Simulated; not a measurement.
# Dy2O2I2, a composed functional: a self-consistent calculation at fixed positions

Program: an electronic-structure code (development build), plane waves with its own PAW datasets. The cell is a known structure type with other elements put in, then strained and with its atoms displaced. It was generated, and needn't be a real material.

## Input

Lengths are in Å, energies in eV and positions fractional. Keys for the starting density, mixing and convergence are left out.

```yaml
crystal:
  lattice:
    - [4.001547, -0.04884, -0.047268]
    - [-0.04884, 3.975406, -0.020723]
    - [-0.104095, -0.045636, 9.011734]
  atoms:
    - { symbol: Dy, position: [0.012541, 0.502848, 0.137197] }
    - { symbol: Dy, position: [0.507954, 0.006323, 0.872125] }
    - { symbol: O, position: [0.009877, 0.987451, 0.005822] }
    - { symbol: O, position: [0.497358, 0.505904, 0.995077] }
    - { symbol: I, position: [0.999228, 0.493639, 0.668201] }
    - { symbol: I, position: [0.505157, 0.989353, 0.336245] }
kpoints:
  mp_grid: { grid: [5, 5, 2], shift: [0.5, 0.5, 0.0] }
magnetization:
  spin_polarized: false
scf:
  occupations: { method: gaussian, width: 0.0559 }
  lower_state_search: "off"
hamiltonian:
  pseudopotentials: { kind: paw }
  xc: { exchange: pbe, correlation: pbe }
basis:
  ecutwfc: 420
```

## Result

- Free energy: -37372.7370 eV per cell, -6228.7895 eV per atom (its zero depends on the PAW datasets)
- Energy extrapolated to zero smearing: -37372.6929 eV per cell
- Valence electrons: 86
- k-points at the start of the run: 26
- Spin: not polarised

Electrons near each atom are the smooth valence density's integral over a sphere (radii in Å: Dy 1.40, O 0.95, I 1.40). The spheres may overlap, only waves up to 11 Å⁻¹ are summed, and the values aren't ionic charges.

| Atom | Electrons |
|---|---|
| Dy 1 | 17.85 |
| Dy 2 | 17.88 |
| O 3 | 5.64 |
| O 4 | 5.64 |
| I 5 | 15.11 |
| I 6 | 15.12 |

Long-wave Fourier components of the smooth valence density, as its integral over the cell times exp(-iG·r), in electrons:

| h k l | d, Å | Re | Im |
|---|---|---|---|
| 0 0 1 | 9.009 | 20.8 | -0.54 |
| 0 0 2 | 4.505 | -5.18 | 0.47 |
| 1 0 0 | 4.000 | -0.02 | -0.39 |
| 0 1 0 | 3.974 | -0.04 | 0.62 |
| 1 0 -1 | 3.688 | 0.74 | 0.09 |
| 0 1 -1 | 3.651 | -1.38 | -0.16 |
| 1 0 1 | 3.624 | -1.45 | -1.84 |
| 0 1 1 | 3.622 | 2.01 | 0.55 |
| 1 0 -2 | 3.027 | -0.10 | 43.2 |
| 0 0 3 | 3.003 | 9.00 | 0.87 |
| 0 1 -2 | 2.996 | 2.16 | -41.6 |
| 0 1 2 | 2.965 | 1.73 | 42.1 |
| 1 0 2 | 2.957 | -3.81 | -43.2 |
| 1 -1 0 | 2.855 | -34.8 | 1.78 |

This state isn't known to be the ground state.
